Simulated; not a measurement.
# In, a composed functional: a self-consistent calculation at fixed positions

Program: an electronic-structure code (development build), plane waves with its own PAW datasets. The cell matches entry 9017525 of the Crystallography Open Database, at 0.993 times its volume per atom.

## Input

Lengths are in Å, energies in eV and positions fractional. Keys for the starting density, mixing and convergence are left out.

```yaml
crystal:
  lattice:
    - [-1.62281472, 1.62281472, 2.46564877]
    - [1.62281472, -1.62281472, 2.46564877]
    - [1.62281472, 1.62281472, -2.46564877]
  atoms:
    - { symbol: In, position: [0.0, 0.0, 0.0] }
kpoints:
  mp_grid: { grid: [4, 4, 5], shift: [0, 0, 0] }
magnetization:
  spin_polarized: false
scf:
  occupations: { method: fermi_dirac }
hamiltonian:
  pseudopotentials: { kind: paw }
  xc: { exchange: pbe, correlation: pbe, exx: { coeff: 0.128 } }
basis:
  ecutwfc: 420
```

## Result

The hybrid ran on the mesh above. Its free energy and density were then corrected to a 7×7×8 mesh, by adding the change that a PBE run showed between the two meshes.

- Free energy: -5599.4523 eV per cell, -5599.4523 eV per atom (its zero depends on the PAW datasets)
- Valence electrons: 13
- k-points at the start of the run: 27
- Spin: not polarised

Electrons near each atom are the smooth valence density's integral over a sphere (radii in Å: In 1.40). The spheres may overlap, only waves up to 11 Å⁻¹ are summed, and the values aren't ionic charges.

| Atom | Electrons |
|---|---|
| In 1 | 11.38 |

Long-wave Fourier components of the smooth valence density, as its integral over the cell times exp(-iG·r), in electrons:

| h k l | d, Å | Re | Im |
|---|---|---|---|
| 0 1 -1 | 2.711 | 6.84 | 0.00 |
| 0 1 0 | 2.711 | 6.85 | 0.00 |
| 1 0 0 | 2.711 | 6.85 | 0.00 |
| 1 0 -1 | 2.711 | 6.84 | 0.00 |
| 1 1 -1 | 2.466 | 6.20 | 0.00 |
| 0 0 1 | 2.295 | 5.68 | 0.00 |
| 1 -1 0 | 2.295 | 5.68 | 0.00 |
| 0 2 -1 | 1.680 | 3.59 | 0.00 |
| 1 1 0 | 1.680 | 3.59 | 0.00 |
| 1 1 -2 | 1.680 | 3.59 | 0.00 |
| 2 0 -1 | 1.680 | 3.59 | 0.00 |
| 1 -1 1 | 1.623 | 3.37 | 0.00 |
| 1 -1 -1 | 1.623 | 3.37 | 0.00 |
| 1 2 -2 | 1.466 | 2.70 | 0.00 |

This state isn't known to be the ground state.
